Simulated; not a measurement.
# Pr, Hartree-Fock: a self-consistent calculation at fixed positions

Program: an electronic-structure code (development build), plane waves with its own PAW datasets. The system is an isolated atom, molecule or cluster in a periodic box.

## Input

Lengths are in Å, energies in eV and positions fractional. Keys for the starting density, mixing and convergence are left out.

```yaml
crystal:
  lattice:
    - [10.733074, 0.0, 0.0]
    - [0.0, 10.733074, 0.0]
    - [0.0, 0.0, 10.733074]
  atoms:
    - { symbol: Pr, position: [0.5, 0.5, 0.5], spin: 3.0 }
kpoints:
  mp_grid: { grid: [1, 1, 1], shift: [0, 0, 0] }
magnetization:
  spin_polarized: true
scf:
  occupations: { method: gaussian, width: 0.0684 }
hamiltonian:
  pseudopotentials: { kind: paw }
  xc: hf
basis:
  ecutwfc: 420
```

## Result

- Free energy: -6854.1608 eV per cell, -6854.1608 eV per atom (its zero depends on the PAW datasets)
- Energy extrapolated to zero smearing: -6854.1608 eV per cell
- Valence electrons: 13
- k-points at the start of the run: 1
- Spin: collinear
- Total spin moment of the cell: about 3.0 μB

Electrons near each atom are the smooth valence density's integral over a sphere (radii in Å: Pr 1.40). The spheres may overlap, only waves up to 11 Å⁻¹ are summed, and the values aren't ionic charges. The spin moments are the program's own, from other spheres that don't overlap.

| Atom | Electrons | Spin moment, μB |
|---|---|---|
| Pr 1 | 10.40 | 3.01 |

Long-wave Fourier components of the smooth valence density, as its integral over the cell times exp(-iG·r), in electrons:

| h k l | d, Å | Re | Im |
|---|---|---|---|
| 0 0 1 | 10.733 | -11.8 | 0.00 |
| 0 1 0 | 10.733 | -11.8 | 0.00 |
| 1 0 0 | 10.733 | -11.8 | 0.00 |
| 0 1 1 | 7.589 | 10.8 | 0.00 |
| 0 1 -1 | 7.589 | 10.8 | 0.00 |
| 1 0 1 | 7.589 | 10.8 | 0.00 |
| 1 0 -1 | 7.589 | 10.8 | 0.00 |
| 1 1 0 | 7.589 | 10.8 | 0.00 |
| 1 -1 0 | 7.589 | 10.8 | 0.00 |
| 1 1 1 | 6.197 | -10.0 | 0.00 |
| 1 1 -1 | 6.197 | -10.0 | 0.00 |
| 1 -1 1 | 6.197 | -10.0 | 0.00 |
| 1 -1 -1 | 6.197 | -10.0 | 0.00 |
| 0 0 2 | 5.367 | 9.39 | 0.00 |

This state isn't known to be the ground state.
